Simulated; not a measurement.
# Nb4Br4Pb2, PBE: a self-consistent calculation at fixed positions

Program: an electronic-structure code (development build), plane waves with its own PAW datasets. The cell is a known structure type with other elements put in, at an estimated volume. It was generated, and needn't be a real material.

## Input

Lengths are in Å, energies in eV and positions fractional. Keys for the starting density, mixing and convergence are left out.

```yaml
crystal:
  lattice:
    - [8.180808, 0.0, 0.0]
    - [0.0, 8.180808, 0.0]
    - [0.0, 0.0, 3.893364]
  atoms:
    - { symbol: Nb, position: [0.1733, 0.6733, 0.5] }
    - { symbol: Nb, position: [0.3267, 0.1733, 0.5] }
    - { symbol: Nb, position: [0.8267, 0.3267, 0.5] }
    - { symbol: Nb, position: [0.6733, 0.8267, 0.5] }
    - { symbol: Br, position: [0.62284, 0.12284, 0.0] }
    - { symbol: Br, position: [0.87716, 0.62284, 0.0] }
    - { symbol: Br, position: [0.37716, 0.87716, 0.0] }
    - { symbol: Br, position: [0.12284, 0.37716, 0.0] }
    - { symbol: Pb, position: [0.0, 0.0, 0.0] }
    - { symbol: Pb, position: [0.5, 0.5, 0.0] }
kpoints:
  mp_grid: { grid: [3, 3, 5], shift: [0.0, 0.0, 0.0] }
magnetization:
  spin_polarized: false
scf:
  occupations: { method: cold, width: 0.0154 }
  lower_state_search: "off"
hamiltonian:
  pseudopotentials: { kind: paw }
  xc: pbe
basis:
  ecutwfc: 420
```

## Result

- Free energy: -53144.4176 eV per cell, -5314.4418 eV per atom (its zero depends on the PAW datasets)
- Energy extrapolated to zero smearing: -53144.4172 eV per cell
- Valence electrons: 108
- k-points at the start of the run: 9
- Spin: not polarised

Electrons near each atom are the smooth valence density's integral over a sphere (radii in Å: Nb 1.40, Br 1.40, Pb 1.40). The spheres may overlap, only waves up to 11 Å⁻¹ are summed, and the values aren't ionic charges.

| Atom | Electrons |
|---|---|
| Nb 1 | 10.91 |
| Nb 2 | 10.91 |
| Nb 3 | 10.91 |
| Nb 4 | 10.91 |
| Br 5 | 6.06 |
| Br 6 | 6.06 |
| Br 7 | 6.06 |
| Br 8 | 6.06 |
| Pb 9 | 11.93 |
| Pb 10 | 11.93 |

Long-wave Fourier components of the smooth valence density, as its integral over the cell times exp(-iG·r), in electrons:

| h k l | d, Å | Re | Im |
|---|---|---|---|
| 1 1 0 | 5.785 | 2.91 | 0.00 |
| 1 -1 0 | 5.785 | 2.91 | 0.00 |
| 0 2 0 | 4.090 | -0.27 | 0.00 |
| 2 0 0 | 4.090 | -0.27 | 0.00 |
| 0 0 1 | 3.893 | 0.76 | 0.00 |
| 1 2 0 | 3.659 | -13.1 | 0.00 |
| 1 -2 0 | 3.659 | 13.1 | 0.00 |
| 2 1 0 | 3.659 | 13.1 | 0.00 |
| 2 -1 0 | 3.659 | -13.1 | 0.00 |
| 1 1 1 | 3.230 | 15.7 | 0.00 |
| 1 1 -1 | 3.230 | 15.7 | 0.00 |
| 1 -1 1 | 3.230 | 15.7 | 0.00 |
| 1 -1 -1 | 3.230 | 15.7 | 0.00 |
| 2 2 0 | 2.892 | 22.6 | 0.00 |

This state isn't known to be the ground state.
